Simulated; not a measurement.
# Cr6Ga2, a composed functional: a self-consistent calculation at fixed positions

Program: an electronic-structure code (development build), plane waves with its own PAW datasets. The cell matches entry 1524415 of the Crystallography Open Database, at 1.045 times its volume per atom.

## Input

Lengths are in Å, energies in eV and positions fractional. Keys for the starting density, mixing and convergence are left out.

```yaml
crystal:
  lattice:
    - [4.72142665, 0.0, 0.0]
    - [0.0, 4.72142665, 0.0]
    - [0.0, 0.0, 4.72142665]
  atoms:
    - { symbol: Cr, position: [0.25, 0.0, 0.5] }
    - { symbol: Cr, position: [0.5, 0.75, 0.0] }
    - { symbol: Cr, position: [0.75, 0.0, 0.5] }
    - { symbol: Cr, position: [0.5, 0.25, 0.0] }
    - { symbol: Cr, position: [0.0, 0.5, 0.75] }
    - { symbol: Cr, position: [0.0, 0.5, 0.25] }
    - { symbol: Ga, position: [0.0, 0.0, 0.0] }
    - { symbol: Ga, position: [0.5, 0.5, 0.5] }
kpoints:
  mp_grid: { grid: [4, 4, 4], shift: [0.5, 0.5, 0.5] }
magnetization:
  spin_polarized: false
scf:
  occupations: { method: gaussian, width: 0.0159 }
hamiltonian:
  pseudopotentials: { kind: paw }
  xc: { exchange: rpw86, correlation: lyp }
basis:
  ecutwfc: 420
```

## Result

- Free energy: -28034.7888 eV per cell, -3504.3486 eV per atom (its zero depends on the PAW datasets)
- Energy extrapolated to zero smearing: -28034.7888 eV per cell
- Valence electrons: 110
- k-points at the start of the run: 4
- Spin: not polarised

Electrons near each atom are the smooth valence density's integral over a sphere (radii in Å: Cr 1.40, Ga 1.40). The spheres may overlap, only waves up to 11 Å⁻¹ are summed, and the values aren't ionic charges.

| Atom | Electrons |
|---|---|
| Cr 1 | 13.64 |
| Cr 2 | 13.64 |
| Cr 3 | 13.64 |
| Cr 4 | 13.64 |
| Cr 5 | 13.64 |
| Cr 6 | 13.64 |
| Ga 7 | 12.58 |
| Ga 8 | 12.58 |

Long-wave Fourier components of the smooth valence density, as its integral over the cell times exp(-iG·r), in electrons:

| h k l | d, Å | Re | Im |
|---|---|---|---|
| 0 1 1 | 3.339 | -0.86 | 0.00 |
| 0 1 -1 | 3.339 | -0.86 | 0.00 |
| 1 0 1 | 3.339 | -0.86 | 0.00 |
| 1 0 -1 | 3.339 | -0.86 | 0.00 |
| 1 1 0 | 3.339 | -0.86 | 0.00 |
| 1 -1 0 | 3.339 | -0.86 | 0.00 |
| 0 0 2 | 2.361 | 31.3 | 0.00 |
| 0 2 0 | 2.361 | 31.3 | 0.00 |
| 2 0 0 | 2.361 | 31.3 | 0.00 |
| 0 1 2 | 2.111 | 27.8 | 0.00 |
| 0 1 -2 | 2.111 | 27.8 | 0.00 |
| 0 2 1 | 2.111 | -27.8 | 0.00 |
| 0 2 -1 | 2.111 | -27.8 | 0.00 |
| 1 0 2 | 2.111 | -27.8 | 0.00 |

This state isn't known to be the ground state.
